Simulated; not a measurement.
# ZnH2, a composed functional: a self-consistent calculation at fixed positions

Program: an electronic-structure code (development build), plane waves with its own PAW datasets. The cell is a known structure type with other elements put in, then strained and with its atoms displaced. It was generated, and needn't be a real material.

## Input

Lengths are in Å, energies in eV and positions fractional. Keys for the starting density, mixing and convergence are left out.

```yaml
crystal:
  lattice:
    - [0.004705, 2.203119, 2.233445]
    - [2.133151, -0.000572, 2.238722]
    - [2.112582, 2.187827, 0.019997]
  atoms:
    - { symbol: Zn, position: [0.025096, 0.033967, 0.934887] }
    - { symbol: H, position: [0.283149, 0.261783, 0.163636] }
    - { symbol: H, position: [0.69094, 0.879077, 0.625669] }
kpoints:
  mp_grid: { grid: [4, 4, 4], shift: [0, 0, 0] }
magnetization:
  spin_polarized: false
scf:
  occupations: { method: fermi_dirac, width: 0.0241 }
hamiltonian:
  pseudopotentials: { kind: paw }
  xc:
    exchange: pbe
    correlation: pbe
    exx: [{ coeff: 0.323, omega: 0.423 }, { coeff: 0.121 }]
basis:
  ecutwfc: 420
```

## Result

The hybrid ran on the mesh above. Its free energy and density were then corrected to a 7×7×7 mesh, by adding the change that a PBE run showed between the two meshes.

- Free energy: -3348.8130 eV per cell, -1116.2710 eV per atom (its zero depends on the PAW datasets)
- Valence electrons: 14
- k-points at the start of the run: 36
- Spin: not polarised

Electrons near each atom are the smooth valence density's integral over a sphere (radii in Å: Zn 1.40, H 0.66). The spheres may overlap, only waves up to 11 Å⁻¹ are summed, and the values aren't ionic charges.

| Atom | Electrons |
|---|---|
| Zn 1 | 11.64 |
| H 2 | 0.69 |
| H 3 | 0.71 |

Long-wave Fourier components of the smooth valence density, as its integral over the cell times exp(-iG·r), in electrons:

| h k l | d, Å | Re | Im |
|---|---|---|---|
| 0 1 0 | 2.527 | 7.86 | -1.80 |
| 1 1 1 | 2.526 | 7.68 | 0.28 |
| 1 0 0 | 2.518 | 7.16 | -1.23 |
| 0 0 1 | 2.495 | 6.83 | 2.92 |
| 1 1 0 | 2.226 | 5.53 | -2.17 |
| 1 0 1 | 2.196 | 6.01 | 1.02 |
| 0 1 1 | 2.120 | 5.64 | 1.09 |
| 2 1 1 | 1.568 | 5.62 | -0.40 |
| 0 1 -1 | 1.558 | 4.39 | -3.44 |
| 1 2 1 | 1.544 | 5.54 | -0.96 |
| 1 -1 0 | 1.531 | 5.40 | 0.51 |
| 1 0 -1 | 1.526 | 4.68 | -2.98 |
| 1 1 2 | 1.520 | 4.80 | 2.60 |
| 2 2 1 | 1.340 | 4.08 | -1.39 |

This state isn't known to be the ground state.
